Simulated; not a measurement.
# Ru2HoI2, r2SCAN: a self-consistent calculation at fixed positions

Program: an electronic-structure code (development build), plane waves with its own PAW datasets. The cell is a known structure type with other elements put in, at an estimated volume. It was generated, and needn't be a real material.

## Input

Lengths are in Å, energies in eV and positions fractional. Keys for the starting density, mixing and convergence are left out.

```yaml
crystal:
  lattice:
    - [0.0, 4.7983007, 0.0]
    - [4.7983007, 0.0, 0.0]
    - [2.39915035, 2.39915035, -5.80413986]
  atoms:
    - { symbol: Ru, position: [0.75, 0.25, 0.5] }
    - { symbol: Ru, position: [0.25, 0.75, 0.5] }
    - { symbol: Ho, position: [0.0, 0.0, 0.0] }
    - { symbol: I, position: [0.39, 0.39, 0.22] }
    - { symbol: I, position: [0.61, 0.61, 0.78] }
kpoints:
  mp_grid: { grid: [4, 4, 3], shift: [0.0, 0.0, 0.5] }
magnetization:
  spin_polarized: false
scf:
  occupations: { method: fermi_dirac }
hamiltonian:
  pseudopotentials: { kind: paw }
  xc: r2scan
basis:
  ecutwfc: 500
```

## Result

- Free energy: -38160.0695 eV per cell, -7632.0139 eV per atom (its zero depends on the PAW datasets)
- Energy extrapolated to zero smearing: -38159.8002 eV per cell
- Valence electrons: 87
- k-points at the start of the run: 26 (the crystal's symmetry wasn't imposed)
- Spin: not polarised

Electrons near each atom are the smooth valence density's integral over a sphere (radii in Å: Ru 1.40, Ho 1.40, I 1.40). The spheres may overlap, only waves up to 11 Å⁻¹ are summed, and the values aren't ionic charges.

| Atom | Electrons |
|---|---|
| Ru 1 | 14.82 |
| Ru 2 | 14.82 |
| Ho 3 | 18.76 |
| I 4 | 15.19 |
| I 5 | 15.19 |

Long-wave Fourier components of the smooth valence density, as its integral over the cell times exp(-iG·r), in electrons:

| h k l | d, Å | Re | Im |
|---|---|---|---|
| 0 0 1 | 5.804 | -4.39 | 0.00 |
| 0 1 0 | 4.434 | -3.42 | 0.00 |
| 0 1 1 | 4.434 | -3.42 | 0.00 |
| 1 0 0 | 4.434 | -3.42 | 0.00 |
| 1 0 1 | 4.434 | -3.42 | 0.00 |
| 1 1 1 | 3.393 | 15.3 | 0.00 |
| 1 -1 0 | 3.393 | 15.3 | 0.00 |
| 0 1 2 | 3.012 | 23.2 | 0.00 |
| 0 1 -1 | 3.012 | 23.2 | 0.00 |
| 1 0 2 | 3.012 | 23.2 | 0.00 |
| 1 0 -1 | 3.012 | 23.2 | 0.00 |
| 1 1 0 | 2.929 | 36.0 | 0.00 |
| 1 1 2 | 2.929 | 36.0 | 0.00 |
| 1 -1 1 | 2.929 | 36.0 | 0.00 |

This state isn't known to be the ground state.
